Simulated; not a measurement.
# LaFe2As2, PBE +U: a self-consistent calculation at fixed positions

Program: an electronic-structure code (development build), plane waves with its own PAW datasets. The cell is a known structure type with other elements put in, at an estimated volume. It was generated, and needn't be a real material.

## Input

Lengths are in Å, energies in eV and positions fractional. Keys for the starting density, mixing and convergence are left out.

```yaml
crystal:
  lattice:
    - [-2.761955, 2.74262, 0.0]
    - [0.0, 2.74262, 6.375831]
    - [2.761955, 2.74262, 0.0]
  atoms:
    - { symbol: La, position: [0.0, 0.0, 0.0] }
    - { symbol: Fe, position: [0.75, 0.5, 0.25] }
    - { symbol: Fe, position: [0.25, 0.5, 0.75] }
    - { symbol: As, position: [0.64583, 0.70834, 0.64583] }
    - { symbol: As, position: [0.35417, 0.29166, 0.35417] }
kpoints:
  mp_grid: { grid: [5, 3, 5], shift: [0.0, 0.5, 0.0] }
magnetization:
  spin_polarized: false
scf:
  occupations: { method: fermi_dirac, width: 0.0836 }
  lower_state_search: "off"
hamiltonian:
  pseudopotentials: { kind: paw }
  xc: pbe
  hubbard:
    projectors: all-electron-ortho-atomic
    sites: [{ species: Fe, l: d, u: 5.84, j: 0.75 }]
basis:
  ecutwfc: 420
```

## Result

- Free energy: -24916.1206 eV per cell, -4983.2241 eV per atom (its zero depends on the PAW datasets)
- Energy extrapolated to zero smearing: -24916.0520 eV per cell
- Valence electrons: 73
- k-points at the start of the run: 24
- Spin: not polarised

Electrons near each atom are the smooth valence density's integral over a sphere (radii in Å: La 1.40, Fe 1.40, As 1.40). The spheres may overlap, only waves up to 11 Å⁻¹ are summed, and the values aren't ionic charges.

| Atom | Electrons |
|---|---|
| La 1 | 8.15 |
| Fe 2 | 16.04 |
| Fe 3 | 16.04 |
| As 4 | 14.40 |
| As 5 | 14.40 |

Eigenvalues of the Hubbard occupation matrices (for one spin):

- Fe 2 3d: 0.55 0.67 0.68 0.82 0.86
- Fe 3 3d: 0.55 0.67 0.68 0.82 0.86

Long-wave Fourier components of the smooth valence density, as the integral over the cell of the density times exp(-iG·r), in electrons:

| h k l | d, Å | Re | Im |
|---|---|---|---|
| 0 1 0 | 6.376 | -28.1 | 0.00 |
| 0 0 1 | 3.723 | -8.44 | 0.00 |
| 0 1 1 | 3.723 | -8.44 | 0.00 |
| 1 0 0 | 3.723 | -8.44 | 0.00 |
| 1 1 0 | 3.723 | -8.44 | 0.00 |
| 0 2 0 | 3.188 | 10.0 | 0.00 |
| 0 1 -1 | 2.871 | 21.6 | 0.00 |
| 1 -1 0 | 2.871 | 21.6 | 0.00 |
| 0 2 1 | 2.871 | 21.6 | 0.00 |
| 1 2 0 | 2.871 | 21.6 | 0.00 |
| 1 0 -1 | 2.762 | 0.52 | 0.00 |
| 1 1 1 | 2.743 | 0.47 | 0.00 |
| 1 1 -1 | 2.534 | 18.9 | 0.00 |
| 1 -1 -1 | 2.534 | 18.9 | 0.00 |

A later search on this cell and these settings reached a lower state, so the state above isn't the ground state. Spin polarisation was switched off, and a magnetic state may lie much lower.
